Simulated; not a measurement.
# Ta2O7SrK2, a composed functional: a self-consistent calculation at fixed positions

Program: an electronic-structure code (development build), plane waves with its own PAW datasets. The cell is a known structure type with other elements put in, at an estimated volume. It was generated, and needn't be a real material.

## Input

Lengths are in Å, energies in eV and positions fractional. Keys for the starting density, mixing and convergence are left out.

```yaml
crystal:
  lattice:
    - [0.0, 4.369851, 0.0]
    - [4.369851, 0.0, 0.0]
    - [2.184926, 2.184926, -10.067507]
  atoms:
    - { symbol: Ta, position: [0.38532, 0.38532, 0.22936] }
    - { symbol: Ta, position: [0.61468, 0.61468, 0.77064] }
    - { symbol: O, position: [0.2817, 0.2817, 0.4366] }
    - { symbol: O, position: [0.7183, 0.7183, 0.5634] }
    - { symbol: O, position: [0.6014, 0.1014, 0.7972] }
    - { symbol: O, position: [0.1014, 0.6014, 0.7972] }
    - { symbol: O, position: [0.3986, 0.8986, 0.2028] }
    - { symbol: O, position: [0.8986, 0.3986, 0.2028] }
    - { symbol: Sr, position: [0.0, 0.0, 0.0] }
    - { symbol: O, position: [0.5, 0.5, 0.0] }
    - { symbol: K, position: [0.75, 0.25, 0.5] }
    - { symbol: K, position: [0.25, 0.75, 0.5] }
kpoints:
  mp_grid: { grid: [4, 4, 2], shift: [0.0, 0.0, 0.0] }
magnetization:
  spin_polarized: false
scf:
  occupations: { method: fermi_dirac }
  lower_state_search: "off"
hamiltonian:
  pseudopotentials: { kind: paw }
  xc: { exchange: { pbe: 0.3, rpbe: 0.7 }, correlation: vwn5 }
basis:
  ecutwfc: 420
```

## Result

- Free energy: -30814.9116 eV per cell, -2567.9093 eV per atom (its zero depends on the PAW datasets)
- Energy extrapolated to zero smearing: -30814.9114 eV per cell
- Valence electrons: 96
- k-points at the start of the run: 14
- Spin: not polarised

Electrons near each atom are the smooth valence density's integral over a sphere (radii in Å: Ta 1.40, O 0.95, Sr 1.40, K 1.40). The spheres may overlap, only waves up to 11 Å⁻¹ are summed, and the values aren't ionic charges.

| Atom | Electrons |
|---|---|
| Ta 1 | 10.79 |
| Ta 2 | 10.79 |
| O 3 | 5.72 |
| O 4 | 5.72 |
| O 5 | 5.63 |
| O 6 | 5.63 |
| O 7 | 5.63 |
| O 8 | 5.63 |
| Sr 9 | 7.89 |
| O 10 | 5.61 |
| K 11 | 8.23 |
| K 12 | 8.23 |

Long-wave Fourier components of the smooth valence density, as its integral over the cell times exp(-iG·r), in electrons:

| h k l | d, Å | Re | Im |
|---|---|---|---|
| 0 0 1 | 10.068 | -2.77 | 0.00 |
| 0 0 2 | 5.034 | -2.15 | 0.00 |
| 0 1 0 | 4.270 | -14.1 | 0.00 |
| 0 1 1 | 4.270 | -14.1 | 0.00 |
| 1 0 0 | 4.270 | -14.1 | 0.00 |
| 1 0 1 | 4.270 | -14.1 | 0.00 |
| 0 1 2 | 3.662 | 14.9 | 0.00 |
| 0 1 -1 | 3.662 | 14.9 | 0.00 |
| 1 0 2 | 3.662 | 14.9 | 0.00 |
| 1 0 -1 | 3.662 | 14.9 | 0.00 |
| 0 0 3 | 3.356 | -25.1 | 0.00 |
| 1 1 1 | 3.090 | 2.82 | 0.00 |
| 1 -1 0 | 3.090 | 2.82 | 0.00 |
| 0 1 3 | 2.961 | 3.44 | 0.00 |

This state isn't known to be the ground state.
